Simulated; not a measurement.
# Ni2Si2Yb, PBE +U: a self-consistent calculation at fixed positions

Program: an electronic-structure code (development build), plane waves with its own PAW datasets. The cell is strained, with displaced atoms. It was generated, and needn't be a real material.

## Input

Lengths are in Å, energies in eV and positions fractional. Keys for the starting density, mixing and convergence are left out.

```yaml
crystal:
  lattice:
    - [0.014922, 3.868801, -0.004122]
    - [3.881786, 0.014922, -0.000886]
    - [1.949434, 1.946889, -4.724471]
  atoms:
    - { symbol: Ni, position: [0.748075, 0.255488, 0.48614] }
    - { symbol: Ni, position: [0.221266, 0.743401, 0.506755] }
    - { symbol: Si, position: [0.364708, 0.386453, 0.262681] }
    - { symbol: Si, position: [0.638811, 0.597761, 0.746991] }
    - { symbol: Yb, position: [0.988936, 0.968291, 0.00832] }
kpoints:
  mp_grid: { grid: [5, 5, 4], shift: [0.5, 0.5, 0.5] }
magnetization:
  spin_polarized: true
scf:
  occupations: { method: cold, width: 0.0995 }
hamiltonian:
  pseudopotentials: { kind: paw }
  xc: pbe
  hubbard:
    projectors: all-electron-ortho-atomic
    sites:
      - { species: Ni, l: d, u_eff: 5.92 }
      - { species: Yb, l: f, u_eff: 5.72 }
basis:
  ecutwfc: 420
```

## Result

- Free energy: -26743.1518 eV per cell, -5348.6304 eV per atom (its zero depends on the PAW datasets)
- Energy extrapolated to zero smearing: -26743.1499 eV per cell
- Valence electrons: 68
- k-points at the start of the run: 50
- Spin: collinear, with every site's spin moment under 0.01 μB

Electrons near each atom are the smooth valence density's integral over a sphere (radii in Å: Ni 1.38, Si 1.40, Yb 1.40). The spheres may overlap, only waves up to 11 Å⁻¹ are summed, and the values aren't ionic charges.

| Atom | Electrons |
|---|---|
| Ni 1 | 18.30 |
| Ni 2 | 18.31 |
| Si 3 | 3.93 |
| Si 4 | 3.84 |
| Yb 5 | 22.26 |

Long-wave Fourier components of the smooth valence density, as its integral over the cell times exp(-iG·r), in electrons:

| h k l | d, Å | Re | Im |
|---|---|---|---|
| 0 0 1 | 4.722 | -12.0 | -1.77 |
| 0 1 1 | 3.591 | 15.3 | 2.62 |
| 0 1 0 | 3.590 | 14.1 | 3.48 |
| 1 0 1 | 3.583 | 15.2 | 0.35 |
| 1 0 0 | 3.577 | 18.5 | 1.53 |
| 1 1 1 | 2.751 | -9.13 | 0.15 |
| 1 -1 0 | 2.730 | -9.04 | -4.55 |
| 0 1 2 | 2.446 | 17.3 | 1.46 |
| 0 1 -1 | 2.445 | 17.0 | 3.57 |
| 1 0 2 | 2.444 | 13.9 | -0.72 |
| 1 0 -1 | 2.439 | 11.3 | 1.47 |
| 1 1 2 | 2.379 | 37.5 | 5.76 |
| 1 1 0 | 2.375 | 37.3 | 6.11 |
| 1 -1 1 | 2.364 | 37.6 | 0.23 |

This state isn't known to be the ground state.
